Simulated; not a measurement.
# Li2S, r2SCAN: a self-consistent calculation at fixed positions

Program: an electronic-structure code (development build), plane waves with its own PAW datasets. The cell matches entry 9009060 of the Crystallography Open Database, at 0.970 times its volume per atom.

## Input

Lengths are in Å, energies in eV and positions fractional. Keys for the starting density, mixing and convergence are left out.

```yaml
crystal:
  lattice:
    - [0.0, 2.82468753, 2.82468753]
    - [2.82468753, 0.0, 2.82468753]
    - [2.82468753, 2.82468753, 0.0]
  atoms:
    - { symbol: Li, position: [0.25, 0.25, 0.25] }
    - { symbol: Li, position: [0.75, 0.75, 0.75] }
    - { symbol: S, position: [0.0, 0.0, 0.0] }
kpoints:
  mp_grid: { grid: [6, 6, 6], shift: [0.0, 0.0, 0.0] }
magnetization:
  spin_polarized: false
scf:
  occupations: { method: fermi_dirac }
  lower_state_search: "off"
hamiltonian:
  pseudopotentials: { kind: paw }
  xc: r2scan
basis:
  ecutwfc: 500
```

## Result

- Free energy: -1320.6128 eV per cell, -440.2043 eV per atom (its zero depends on the PAW datasets)
- Energy extrapolated to zero smearing: -1320.6128 eV per cell
- Valence electrons: 12
- k-points at the start of the run: 16
- Spin: not polarised

Electrons near each atom are the smooth valence density's integral over a sphere (radii in Å: Li 1.40, S 1.32). The spheres may overlap, only waves up to 11 Å⁻¹ are summed, and the values aren't ionic charges.

| Atom | Electrons |
|---|---|
| Li 1 | 2.93 |
| Li 2 | 2.93 |
| S 3 | 5.46 |

Long-wave Fourier components of the smooth valence density, as its integral over the cell times exp(-iG·r), in electrons:

| h k l | d, Å | Re | Im |
|---|---|---|---|
| 0 1 0 | 3.262 | 3.12 | 0.00 |
| 1 0 0 | 3.262 | 3.12 | 0.00 |
| 1 1 1 | 3.262 | 3.12 | 0.00 |
| 0 0 1 | 3.262 | 3.12 | 0.00 |
| 0 1 1 | 2.825 | -1.19 | 0.00 |
| 1 0 1 | 2.825 | -1.19 | 0.00 |
| 1 1 0 | 2.825 | -1.19 | 0.00 |
| 1 1 2 | 1.997 | 3.73 | 0.00 |
| 1 2 1 | 1.997 | 3.73 | 0.00 |
| 1 -1 0 | 1.997 | 3.73 | 0.00 |
| 2 1 1 | 1.997 | 3.73 | 0.00 |
| 0 1 -1 | 1.997 | 3.73 | 0.00 |
| 1 0 -1 | 1.997 | 3.73 | 0.00 |
| 1 2 0 | 1.703 | 0.18 | 0.00 |

This state isn't known to be the ground state.
